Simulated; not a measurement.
# NBiCa3, r2SCAN: a self-consistent calculation at fixed positions

Program: an electronic-structure code (development build), plane waves with its own PAW datasets. The cell is a known structure type with other elements put in, at an estimated volume, with no exact symmetry. It was generated, and needn't be a real material.

## Input

Lengths are in Å, energies in eV and positions fractional. Keys for the starting density, mixing and convergence are left out.

```yaml
crystal:
  lattice:
    - [4.90216595, 0.07177803, 0.11106799]
    - [0.07177803, 4.95687873, -0.05381233]
    - [0.11106799, -0.05381233, 5.12488136]
  atoms:
    - { symbol: "N", position: [0.544133, 0.528054, 0.473002] }
    - { symbol: Bi, position: [0.946843, 0.991265, 0.040565] }
    - { symbol: Ca, position: [0.051372, 0.515155, 0.500376] }
    - { symbol: Ca, position: [0.425605, 0.01826, 0.490768] }
    - { symbol: Ca, position: [0.501308, 0.494326, 0.964103] }
kpoints:
  mp_grid: { grid: [4, 4, 4], shift: [0.0, 0.5, 0.5] }
magnetization:
  spin_polarized: false
scf:
  occupations: { method: fermi_dirac }
  lower_state_search: "off"
hamiltonian:
  pseudopotentials: { kind: paw }
  xc: r2scan
basis:
  ecutwfc: 500
```

## Result

- Free energy: -18265.7123 eV per cell, -3653.1425 eV per atom (its zero depends on the PAW datasets)
- Energy extrapolated to zero smearing: -18265.7122 eV per cell
- Valence electrons: 50
- k-points at the start of the run: 32
- Spin: not polarised

Electrons near each atom are the smooth valence density's integral over a sphere (radii in Å: N 1.02, Bi 1.40, Ca 1.40). The spheres may overlap, only waves up to 11 Å⁻¹ are summed, and the values aren't ionic charges.

| Atom | Electrons |
|---|---|
| N 1 | 4.70 |
| Bi 2 | 12.99 |
| Ca 3 | 8.51 |
| Ca 4 | 8.47 |
| Ca 5 | 8.43 |

Long-wave Fourier components of the smooth valence density, as the integral over the cell of the density times exp(-iG·r), in electrons:

| h k l | d, Å | Re | Im |
|---|---|---|---|
| 0 0 1 | 5.120 | -1.06 | -2.51 |
| 0 1 0 | 4.954 | -0.57 | 1.06 |
| 1 0 0 | 4.897 | -0.65 | -0.69 |
| 1 0 1 | 3.621 | 6.86 | 4.20 |
| 0 1 -1 | 3.601 | 6.77 | 3.21 |
| 1 1 0 | 3.536 | 6.97 | 2.30 |
| 0 1 1 | 3.521 | 7.10 | -3.78 |
| 1 0 -1 | 3.462 | 5.02 | 9.24 |
| 1 -1 0 | 3.432 | 7.69 | -0.18 |
| 1 1 1 | 2.932 | 19.6 | 3.33 |
| 1 -1 1 | 2.915 | 19.2 | 2.96 |
| 1 1 -1 | 2.888 | 18.7 | 4.82 |
| 1 -1 -1 | 2.791 | 17.8 | 4.60 |
| 0 0 2 | 2.560 | 22.5 | 0.49 |

This state isn't known to be the ground state.
